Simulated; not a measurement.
# Re2Ga2GeSi, r2SCAN: a self-consistent calculation at fixed positions

Program: an electronic-structure code (development build), plane waves with its own PAW datasets. The cell is a crystal's, with a point defect. It was generated, and needn't be a real material.

## Input

Lengths are in Å, energies in eV and positions fractional. Keys for the starting density, mixing and convergence are left out.

```yaml
crystal:
  lattice:
    - [3.108201, -0.047194, 0.109805]
    - [-0.047194, 3.226903, 0.067494]
    - [0.276866, 0.170182, 8.254789]
  atoms:
    - { symbol: Re, position: [0.735747, 0.772645, 0.728335] }
    - { symbol: Re, position: [0.204039, 0.239698, 0.242652] }
    - { symbol: Ga, position: [0.244094, 0.234193, 0.925174] }
    - { symbol: Ga, position: [0.758224, 0.711037, 0.068337] }
    - { symbol: Ge, position: [0.741781, 0.752388, 0.42858] }
    - { symbol: Si, position: [0.202401, 0.284349, 0.603116] }
kpoints:
  mp_grid: { grid: [6, 6, 3], shift: [0.0, 0.0, 0.0] }
magnetization:
  spin_polarized: false
scf:
  occupations: { method: fermi_dirac }
  lower_state_search: "off"
hamiltonian:
  pseudopotentials: { kind: paw }
  xc: r2scan
basis:
  ecutwfc: 500
```

## Result

- Free energy: -34283.7264 eV per cell, -5713.9544 eV per atom (its zero depends on the PAW datasets)
- Energy extrapolated to zero smearing: -34283.7150 eV per cell
- Valence electrons: 74
- k-points at the start of the run: 56
- Spin: not polarised

Electrons near each atom are the smooth valence density's integral over a sphere (radii in Å: Re 1.40, Ga 1.40, Ge 1.40, Si 1.40). The spheres may overlap, only waves up to 11 Å⁻¹ are summed, and the values aren't ionic charges.

| Atom | Electrons |
|---|---|
| Re 1 | 14.07 |
| Re 2 | 13.77 |
| Ga 3 | 12.56 |
| Ga 4 | 12.65 |
| Ge 5 | 13.42 |
| Si 6 | 4.11 |

Long-wave Fourier components of the smooth valence density, as its integral over the cell times exp(-iG·r), in electrons:

| h k l | d, Å | Re | Im |
|---|---|---|---|
| 0 0 1 | 8.234 | 6.27 | -3.36 |
| 0 0 2 | 4.117 | -0.51 | 3.38 |
| 0 1 0 | 3.224 | 0.38 | 8.52 |
| 1 0 0 | 3.102 | 2.41 | 9.09 |
| 0 1 1 | 3.047 | -5.27 | -7.72 |
| 1 0 1 | 2.972 | -2.20 | -11.9 |
| 0 1 -1 | 2.959 | 2.38 | -11.1 |
| 1 0 -1 | 2.838 | 3.97 | -6.45 |
| 0 0 3 | 2.745 | 4.07 | -7.44 |
| 0 1 2 | 2.593 | 4.36 | 8.15 |
| 1 0 2 | 2.565 | 5.64 | 5.13 |
| 0 1 -2 | 2.487 | -8.52 | 3.77 |
| 1 0 -2 | 2.398 | -7.62 | 6.13 |
| 1 -1 0 | 2.272 | 34.3 | 0.56 |

This state isn't known to be the ground state.
